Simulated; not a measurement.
# BaTiO3, a composed functional: a self-consistent calculation at fixed positions

Program: an electronic-structure code (development build), plane waves with its own PAW datasets. The cell matches entry 9014743 of the Crystallography Open Database, at 0.980 times its volume per atom.

## Input

Lengths are in Å, energies in eV and positions fractional. Keys for the starting density, mixing and convergence are left out.

```yaml
crystal:
  lattice:
    - [3.97635669, 0.0, 0.0]
    - [0.01117345, 3.97633682, 0.0]
    - [0.01117345, 0.01114365, 3.97632689]
  atoms:
    - { symbol: Ba, position: [0.0, 0.0, 0.0] }
    - { symbol: Ti, position: [0.4872, 0.4872, 0.4872] }
    - { symbol: O, position: [0.5109, 0.5109, 0.0193] }
    - { symbol: O, position: [0.0193, 0.5109, 0.5109] }
    - { symbol: O, position: [0.5109, 0.0193, 0.5109] }
kpoints:
  mp_grid: { grid: [5, 5, 5], shift: [0.0, 0.0, 0.0] }
magnetization:
  spin_polarized: false
scf:
  occupations: { method: fermi_dirac }
  lower_state_search: "off"
hamiltonian:
  pseudopotentials: { kind: paw }
  xc: { exchange: rpbe, correlation: pbe }
basis:
  ecutwfc: 420
```

## Result

- Free energy: -10178.4088 eV per cell, -2035.6818 eV per atom (its zero depends on the PAW datasets)
- Energy extrapolated to zero smearing: -10178.4088 eV per cell
- Valence electrons: 40
- k-points at the start of the run: 19
- Spin: not polarised

Electrons near each atom are the smooth valence density's integral over a sphere (radii in Å: Ba 1.40, Ti 1.40, O 0.95). The spheres may overlap, only waves up to 11 Å⁻¹ are summed, and the values aren't ionic charges.

| Atom | Electrons |
|---|---|
| Ba 1 | 7.47 |
| Ti 2 | 12.04 |
| O 3 | 5.74 |
| O 4 | 5.74 |
| O 5 | 5.74 |

Long-wave Fourier components of the smooth valence density, as its integral over the cell times exp(-iG·r), in electrons:

| h k l | d, Å | Re | Im |
|---|---|---|---|
| 0 0 1 | 3.976 | -8.52 | -0.63 |
| 0 1 0 | 3.976 | -8.52 | -0.63 |
| 1 0 0 | 3.976 | -8.52 | -0.63 |
| 0 1 1 | 2.816 | 5.55 | 2.19 |
| 1 0 1 | 2.816 | 5.55 | 2.19 |
| 1 1 0 | 2.816 | 5.55 | 2.19 |
| 0 1 -1 | 2.808 | 5.50 | 0.00 |
| 1 0 -1 | 2.808 | 5.50 | 0.00 |
| 1 -1 0 | 2.808 | 5.50 | 0.00 |
| 1 1 1 | 2.302 | 6.81 | -4.20 |
| 1 -1 1 | 2.294 | 6.94 | -1.41 |
| 1 1 -1 | 2.294 | 6.94 | -1.41 |
| 1 -1 -1 | 2.294 | 6.94 | 1.41 |
| 0 0 2 | 1.988 | 14.5 | -0.82 |

This state isn't known to be the ground state.
